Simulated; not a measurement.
# SrCd2Sb2, PBE: a self-consistent calculation at fixed positions

Program: an electronic-structure code (development build), plane waves with its own PAW datasets. The cell is disordered. It was generated, and needn't be a real material.

## Input

Lengths are in Å, energies in eV and positions fractional. Keys for the starting density, mixing and convergence are left out.

```yaml
crystal:
  lattice:
    - [5.0996, 0.243495, -0.64862]
    - [-1.084219, 5.546516, 0.763414]
    - [-0.24341, 0.424248, 5.723195]
  atoms:
    - { symbol: Sr, position: [0.937266, 0.044487, 0.990085] }
    - { symbol: Cd, position: [0.032482, 0.765294, 0.568569] }
    - { symbol: Cd, position: [0.782679, 0.298802, 0.403743] }
    - { symbol: Sb, position: [0.425108, 0.404066, 0.716651] }
    - { symbol: Sb, position: [0.393091, 0.648025, 0.126023] }
kpoints:
  mp_grid: { grid: [4, 3, 3], shift: [0.5, 0.0, 0.0] }
magnetization:
  spin_polarized: false
scf:
  occupations: { method: fermi_dirac }
  lower_state_search: "off"
hamiltonian:
  pseudopotentials: { kind: paw }
  xc: pbe
basis:
  ecutwfc: 420
```

## Result

- Free energy: -33022.6457 eV per cell, -6604.5291 eV per atom (its zero depends on the PAW datasets)
- Energy extrapolated to zero smearing: -33022.5909 eV per cell
- Valence electrons: 80
- k-points at the start of the run: 18
- Spin: not polarised

Electrons near each atom are the smooth valence density's integral over a sphere (radii in Å: Sr 1.40, Cd 1.40, Sb 1.40). The spheres may overlap, only waves up to 11 Å⁻¹ are summed, and the values aren't ionic charges.

| Atom | Electrons |
|---|---|
| Sr 1 | 8.03 |
| Cd 2 | 18.66 |
| Cd 3 | 18.68 |
| Sb 4 | 13.03 |
| Sb 5 | 13.02 |

Long-wave Fourier components of the smooth valence density, as its integral over the cell times exp(-iG·r), in electrons:

| h k l | d, Å | Re | Im |
|---|---|---|---|
| 0 0 1 | 5.561 | -16.7 | 1.16 |
| 0 1 0 | 5.525 | -14.2 | 1.63 |
| 1 0 0 | 5.034 | 6.51 | 2.97 |
| 0 1 1 | 4.361 | 3.31 | 3.55 |
| 1 0 -1 | 4.011 | -25.0 | -12.8 |
| 1 -1 0 | 3.986 | -2.16 | -3.98 |
| 1 -1 -1 | 3.698 | 1.99 | 7.54 |
| 0 1 -1 | 3.590 | 7.87 | 3.97 |
| 1 0 1 | 3.504 | -4.91 | -9.04 |
| 1 1 0 | 3.503 | 36.9 | 13.7 |
| 1 1 1 | 3.002 | -21.9 | -15.6 |
| 1 1 -1 | 2.927 | 14.3 | -2.22 |
| 1 -1 1 | 2.918 | 25.4 | 37.7 |
| 0 0 2 | 2.780 | 9.27 | -8.98 |

This state isn't known to be the ground state.
